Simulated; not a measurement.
# Pr2Hg4, PBE: a self-consistent calculation at fixed positions

Program: an electronic-structure code (development build), plane waves with its own PAW datasets. The cell is a known structure type with other elements put in, at an estimated volume. It was generated, and needn't be a real material.

## Input

Lengths are in Å, energies in eV and positions fractional. Keys for the starting density, mixing and convergence are left out.

```yaml
crystal:
  lattice:
    - [3.38828086, 3.38828086, 6.77656172]
    - [6.77656172, 3.38828086, 3.38828086]
    - [3.38828086, 6.77656172, 3.38828086]
  atoms:
    - { symbol: Pr, position: [0.0, 0.0, 0.0], spin: 2.0 }
    - { symbol: Pr, position: [0.5, 0.5, 0.5], spin: -2.0 }
    - { symbol: Hg, position: [0.125, 0.125, 0.125] }
    - { symbol: Hg, position: [0.625, 0.625, 0.625] }
    - { symbol: Hg, position: [0.375, 0.375, 0.375] }
    - { symbol: Hg, position: [0.875, 0.875, 0.875] }
kpoints:
  mp_grid: { grid: [5, 5, 5], shift: [0.5, 0.5, 0.5] }
magnetization:
  spin_polarized: true
scf:
  occupations: { method: cold, width: 0.0254 }
hamiltonian:
  pseudopotentials: { kind: paw }
  xc: pbe
basis:
  ecutwfc: 420
```

## Result

- Free energy: -69122.4334 eV per cell, -11520.4056 eV per atom (its zero depends on the PAW datasets)
- Energy extrapolated to zero smearing: -69122.4337 eV per cell
- Valence electrons: 106
- k-points at the start of the run: 63 (the crystal's symmetry wasn't imposed)
- Spin: collinear
- Total spin moment of the cell: about 0.0 μB

Electrons near each atom are the smooth valence density's integral over a sphere (radii in Å: Pr 1.40, Hg 1.40). The spheres may overlap, only waves up to 11 Å⁻¹ are summed, and the values aren't ionic charges. The spin moments are the program's own, from other spheres that don't overlap.

| Atom | Electrons | Spin moment, μB |
|---|---|---|
| Pr 1 | 10.64 | 2.17 |
| Pr 2 | 10.64 | -2.17 |
| Hg 3 | 18.75 | -0.02 |
| Hg 4 | 18.75 | 0.02 |
| Hg 5 | 18.75 | 0.02 |
| Hg 6 | 18.75 | -0.02 |

Long-wave Fourier components of the smooth valence density, as its integral over the cell times exp(-iG·r), in electrons:

| h k l | d, Å | Re | Im |
|---|---|---|---|
| 2 2 2 | 3.912 | 15.2 | 0.00 |
| 0 1 1 | 3.912 | 15.2 | 0.00 |
| 1 0 1 | 3.912 | 15.2 | 0.00 |
| 1 1 0 | 3.912 | 15.2 | 0.00 |
| 1 1 2 | 3.388 | -41.5 | 0.00 |
| 1 2 1 | 3.388 | -41.5 | 0.00 |
| 2 1 1 | 3.388 | -41.5 | 0.00 |
| 2 3 3 | 2.396 | 47.5 | 0.00 |
| 0 1 -1 | 2.396 | 47.5 | 0.00 |
| 1 -1 0 | 2.396 | 47.5 | 0.00 |
| 3 2 3 | 2.396 | 47.5 | 0.00 |
| 1 0 -1 | 2.396 | 47.5 | 0.00 |
| 3 3 2 | 2.396 | 47.5 | 0.00 |
| 1 2 3 | 2.043 | 5.16 | 0.00 |

This state isn't known to be the ground state. An open f shell has many self-consistent states, and a run often ends in a higher one.
